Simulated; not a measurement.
# CoCl2F2H4, r2SCAN: a self-consistent calculation at fixed positions

Program: an electronic-structure code (development build), plane waves with its own PAW datasets. The cell is a slab in vacuum. It was generated, and needn't be a real material.

## Input

Lengths are in Å, energies in eV and positions fractional. Keys for the starting density, mixing and convergence are left out.

```yaml
crystal:
  lattice:
    - [5.860461, 0.0, 0.0]
    - [0.252138, -3.715996, 0.0]
    - [0.0, 0.0, 21.25469448]
  atoms:
    - { symbol: Co, position: [0.909346, 0.083143, 0.49711192] }
    - { symbol: Cl, position: [0.119317, 0.554311, 0.56225627] }
    - { symbol: Cl, position: [0.728439, 0.586648, 0.43682755] }
    - { symbol: F, position: [0.193863, 0.051189, 0.43764033] }
    - { symbol: F, position: [0.65322, 0.130948, 0.56375942] }
    - { symbol: H, position: [0.331727, 0.874222, 0.4347838] }
    - { symbol: H, position: [0.213328, 0.205394, 0.39991165] }
    - { symbol: H, position: [0.49895, 0.323036, 0.56228668] }
    - { symbol: H, position: [0.618631, 0.971656, 0.60008835] }
kpoints:
  mp_grid: { grid: [3, 5, 1], shift: [0.0, 0.5, 0.0] }
magnetization:
  spin_polarized: true
scf:
  occupations: { method: fermi_dirac, width: 0.0435 }
hamiltonian:
  pseudopotentials: { kind: paw }
  xc: r2scan
efield:
  axis: 3
  dipole_correction: true
basis:
  ecutwfc: 500
```

## Result

- Free energy: -8976.6709 eV per cell, -997.4079 eV per atom (its zero depends on the PAW datasets)
- Energy extrapolated to zero smearing: -8976.6604 eV per cell
- Valence electrons: 49
- k-points at the start of the run: 8
- Spin: collinear
- Total spin moment of the cell: about 1.0 μB

Electrons near each atom are the smooth valence density's integral over a sphere (radii in Å: Co 1.39, Cl 1.28, F 0.96, H 0.66). The spheres may overlap, only waves up to 11 Å⁻¹ are summed, and the values aren't ionic charges. The spin moments are the program's own, from other spheres that don't overlap.

| Atom | Electrons | Spin moment, μB |
|---|---|---|
| Co 1 | 16.25 | 1.91 |
| Cl 2 | 6.18 | -0.01 |
| Cl 3 | 6.22 | 0.00 |
| F 4 | 6.92 | -0.03 |
| F 5 | 6.87 | -0.03 |
| H 6 | 0.86 | -0.02 |
| H 7 | 0.91 | -0.04 |
| H 8 | 0.66 | -0.04 |
| H 9 | 0.89 | -0.03 |

Long-wave Fourier components of the smooth valence density, as its integral over the cell times exp(-iG·r), in electrons:

| h k l | d, Å | Re | Im |
|---|---|---|---|
| 0 0 1 | 21.255 | -45.8 | -0.30 |
| 0 0 2 | 10.627 | 37.3 | 0.58 |
| 0 0 3 | 7.085 | -25.6 | -0.81 |
| 1 0 0 | 5.847 | 13.6 | 8.53 |
| 1 0 1 | 5.638 | -14.8 | -9.54 |
| 1 0 -1 | 5.638 | -12.2 | -7.38 |
| 0 0 4 | 5.314 | 13.7 | 1.04 |
| 1 0 2 | 5.123 | 15.6 | 10.2 |
| 1 0 -2 | 5.123 | 10.9 | 6.25 |
| 1 0 3 | 4.510 | -15.7 | -10.5 |
| 1 0 -3 | 4.510 | -9.81 | -5.30 |
| 0 0 5 | 4.251 | -3.80 | -1.27 |
| 1 0 4 | 3.932 | 15.1 | 10.3 |
| 1 0 -4 | 3.932 | 9.18 | 4.62 |

This state isn't known to be the ground state.
